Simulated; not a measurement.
# As2Be2Na3ScTe2, r2SCAN: a self-consistent calculation at fixed positions

Program: an electronic-structure code (development build), plane waves with its own PAW datasets. The cell is a stack of two films. It was generated, and needn't be a real material.

## Input

Lengths are in Å, energies in eV and positions fractional. Keys for the starting density, mixing and convergence are left out.

```yaml
crystal:
  lattice:
    - [4.146013, 0.020813, -0.042173]
    - [-0.042747, -8.630443, -0.053095]
    - [-0.078883, 0.048353, 7.875618]
  atoms:
    - { symbol: As, position: [0.458068, 0.811965, 0.243323] }
    - { symbol: As, position: [0.011325, 0.33451, 0.055768] }
    - { symbol: Be, position: [0.474821, 0.306515, 0.213466] }
    - { symbol: Be, position: [0.000844, 0.814244, 0.056406] }
    - { symbol: Na, position: [0.962426, 0.582551, 0.403374] }
    - { symbol: Na, position: [0.954627, 0.039215, 0.377857] }
    - { symbol: Na, position: [0.889548, 0.071593, 0.83355] }
    - { symbol: Sc, position: [0.37727, 0.546242, 0.840573] }
    - { symbol: Te, position: [0.403023, 0.859851, 0.665215] }
    - { symbol: Te, position: [0.842558, 0.379907, 0.614715] }
kpoints:
  mp_grid: { grid: [4, 2, 3], shift: [0.0, 0.5, 0.5] }
magnetization:
  spin_polarized: false
scf:
  occupations: { method: gaussian, width: 0.068 }
  lower_state_search: "off"
hamiltonian:
  pseudopotentials: { kind: paw }
  xc: r2scan
basis:
  ecutwfc: 500
```

## Result

- Free energy: -30513.5675 eV per cell, -3051.3568 eV per atom (its zero depends on the PAW datasets)
- Energy extrapolated to zero smearing: -30513.5675 eV per cell
- Valence electrons: 104
- k-points at the start of the run: 12
- Spin: not polarised

Electrons near each atom are the smooth valence density's integral over a sphere (radii in Å: As 1.40, Be 1.31, Na 1.40, Sc 1.40, Te 1.40). The spheres may overlap, only waves up to 11 Å⁻¹ are summed, and the values aren't ionic charges.

| Atom | Electrons |
|---|---|
| As 1 | 13.90 |
| As 2 | 14.01 |
| Be 3 | 1.31 |
| Be 4 | 1.29 |
| Na 5 | 8.39 |
| Na 6 | 8.20 |
| Na 7 | 8.27 |
| Sc 8 | 9.16 |
| Te 9 | 14.09 |
| Te 10 | 14.20 |

Long-wave Fourier components of the smooth valence density, as its integral over the cell times exp(-iG·r), in electrons:

| h k l | d, Å | Re | Im |
|---|---|---|---|
| 0 1 0 | 8.630 | -4.13 | 3.54 |
| 0 0 1 | 7.874 | -6.24 | 6.24 |
| 0 1 -1 | 5.853 | -10.0 | -6.05 |
| 0 1 1 | 5.781 | 3.00 | -13.9 |
| 0 2 0 | 4.315 | 4.05 | 24.5 |
| 1 0 0 | 4.145 | 11.8 | 2.09 |
| 0 0 2 | 3.937 | -11.1 | -4.08 |
| 0 2 -1 | 3.804 | -5.54 | -13.0 |
| 0 2 1 | 3.764 | -10.2 | 10.9 |
| 1 -1 0 | 3.751 | -25.6 | 30.2 |
| 1 1 0 | 3.722 | 7.09 | -34.2 |
| 1 0 -1 | 3.699 | 1.46 | -3.32 |
| 1 0 1 | 3.638 | -1.41 | -12.6 |
| 0 1 -2 | 3.599 | -8.78 | -25.6 |

This state isn't known to be the ground state.
